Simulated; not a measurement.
# Si2Cu4Mg2S8, PBE: a self-consistent calculation at fixed positions

Program: an electronic-structure code (development build), plane waves with its own PAW datasets. The cell is a known structure type with other elements put in, then strained and with its atoms displaced. It was generated, and needn't be a real material.

## Input

Lengths are in Å, energies in eV and positions fractional. Keys for the starting density, mixing and convergence are left out.

```yaml
crystal:
  lattice:
    - [7.594316, -0.160692, 0.033305]
    - [-0.137335, 6.512726, -0.051713]
    - [0.02725, -0.049507, 6.208881]
  atoms:
    - { symbol: Si, position: [0.986702, 0.320431, 0.984806] }
    - { symbol: Si, position: [0.497242, 0.6739, 0.502133] }
    - { symbol: Cu, position: [0.246247, 0.194709, 0.494318] }
    - { symbol: Cu, position: [0.248753, 0.816478, 0.982742] }
    - { symbol: Cu, position: [0.756408, 0.184052, 0.505549] }
    - { symbol: Cu, position: [0.749898, 0.815093, 0.973566] }
    - { symbol: Mg, position: [0.993345, 0.649748, 0.524336] }
    - { symbol: Mg, position: [0.496395, 0.353901, 0.007714] }
    - { symbol: S, position: [0.238907, 0.160782, 0.14654] }
    - { symbol: S, position: [0.260684, 0.845923, 0.618565] }
    - { symbol: S, position: [0.771463, 0.163439, 0.134977] }
    - { symbol: S, position: [0.720812, 0.831596, 0.625442] }
    - { symbol: S, position: [0.00481, 0.291269, 0.625601] }
    - { symbol: S, position: [0.520714, 0.679987, 0.158308] }
    - { symbol: S, position: [0.011489, 0.650809, 0.134291] }
    - { symbol: S, position: [0.495005, 0.368538, 0.598815] }
kpoints:
  mp_grid: { grid: [3, 3, 3], shift: [0.5, 0.0, 0.5] }
magnetization:
  spin_polarized: false
scf:
  occupations: { method: fermi_dirac }
  lower_state_search: "off"
hamiltonian:
  pseudopotentials: { kind: paw }
  xc: pbe
basis:
  ecutwfc: 420
```

## Result

- Free energy: -38846.3987 eV per cell, -2427.8999 eV per atom (its zero depends on the PAW datasets)
- Energy extrapolated to zero smearing: -38846.3986 eV per cell
- Valence electrons: 152
- k-points at the start of the run: 14
- Spin: not polarised

Electrons near each atom are the smooth valence density's integral over a sphere (radii in Å: Si 1.40, Cu 1.40, Mg 1.40, S 1.32). The spheres may overlap, only waves up to 11 Å⁻¹ are summed, and the values aren't ionic charges.

| Atom | Electrons |
|---|---|
| Si 1 | 3.54 |
| Si 2 | 4.06 |
| Cu 3 | 19.03 |
| Cu 4 | 18.60 |
| Cu 5 | 18.78 |
| Cu 6 | 18.72 |
| Mg 7 | 9.09 |
| Mg 8 | 9.08 |
| S 9 | 5.44 |
| S 10 | 5.47 |
| S 11 | 5.51 |
| S 12 | 5.63 |
| S 13 | 5.70 |
| S 14 | 5.59 |
| S 15 | 5.42 |
| S 16 | 5.59 |

Long-wave Fourier components of the smooth valence density, as its integral over the cell times exp(-iG·r), in electrons:

| h k l | d, Å | Re | Im |
|---|---|---|---|
| 1 0 0 | 7.589 | 1.05 | 0.18 |
| 0 1 0 | 6.508 | 15.0 | -0.26 |
| 0 0 1 | 6.208 | -2.56 | 3.69 |
| 1 -1 0 | 5.046 | 3.18 | -4.78 |
| 1 1 0 | 4.840 | 0.43 | 5.61 |
| 1 0 1 | 4.825 | -12.8 | 1.58 |
| 1 0 -1 | 4.786 | -8.47 | -1.09 |
| 0 1 -1 | 4.527 | 6.29 | 42.5 |
| 0 1 1 | 4.457 | -4.55 | 46.2 |
| 1 -1 1 | 3.950 | 4.27 | -3.17 |
| 1 -1 -1 | 3.882 | 6.00 | -1.55 |
| 1 1 -1 | 3.829 | 7.86 | 1.28 |
| 1 1 1 | 3.805 | 6.11 | 0.61 |
| 2 0 0 | 3.795 | -44.8 | -0.21 |

This state isn't known to be the ground state.
